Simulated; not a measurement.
# Se3, r2SCAN: a self-consistent calculation at fixed positions

Program: an electronic-structure code (development build), plane waves with its own PAW datasets. The cell matches entry 9012501 of the Crystallography Open Database, at 1.002 times its volume per atom.

## Input

Lengths are in Å, energies in eV and positions fractional. Keys for the starting density, mixing and convergence are left out.

```yaml
crystal:
  lattice:
    - [2.18463, 3.783891, 0.0]
    - [-2.18463, 3.783891, 0.0]
    - [0.0, 0.0, 4.957073]
  atoms:
    - { symbol: Se, position: [0.2254, 0.7746, 0.33333] }
    - { symbol: Se, position: [0.0, 0.2254, 0.66666] }
    - { symbol: Se, position: [0.7746, 0.0, 0.0] }
kpoints:
  mp_grid: { grid: [5, 5, 4], shift: [0.0, 0.0, 0.0] }
magnetization:
  spin_polarized: false
scf:
  occupations: { method: fermi_dirac, width: 0.0183 }
  lower_state_search: "off"
hamiltonian:
  pseudopotentials: { kind: paw }
  xc: r2scan
basis:
  ecutwfc: 500
```

## Result

- Free energy: -16434.3632 eV per cell, -5478.1211 eV per atom (its zero depends on the PAW datasets)
- Energy extrapolated to zero smearing: -16434.3632 eV per cell
- Valence electrons: 48
- k-points at the start of the run: 17
- Spin: not polarised

Electrons near each atom are the smooth valence density's integral over a sphere (radii in Å: Se 1.40). The spheres may overlap, only waves up to 11 Å⁻¹ are summed, and the values aren't ionic charges.

| Atom | Electrons |
|---|---|
| Se 1 | 14.96 |
| Se 2 | 14.96 |
| Se 3 | 14.96 |

Long-wave Fourier components of the smooth valence density, as its integral over the cell times exp(-iG·r), in electrons:

| h k l | d, Å | Re | Im |
|---|---|---|---|
| 0 1 0 | 3.784 | 16.0 | 0.00 |
| 1 0 0 | 3.784 | 16.0 | 0.00 |
| 1 1 0 | 3.784 | 16.0 | 0.00 |
| 0 1 1 | 3.008 | 27.7 | 0.00 |
| 0 1 -1 | 3.008 | -9.28 | 0.00 |
| 1 0 1 | 3.008 | -13.9 | 24.0 |
| 1 0 -1 | 3.008 | 4.64 | 8.04 |
| 1 1 1 | 3.008 | 4.64 | 8.04 |
| 1 1 -1 | 3.008 | -13.9 | 24.0 |
| 1 2 0 | 2.185 | -5.52 | 13.9 |
| 1 -1 0 | 2.185 | -5.52 | 13.9 |
| 2 1 0 | 2.185 | -5.52 | -13.9 |
| 0 1 2 | 2.073 | -7.22 | 0.00 |
| 0 1 -2 | 2.073 | 20.8 | 0.00 |

This state isn't known to be the ground state.
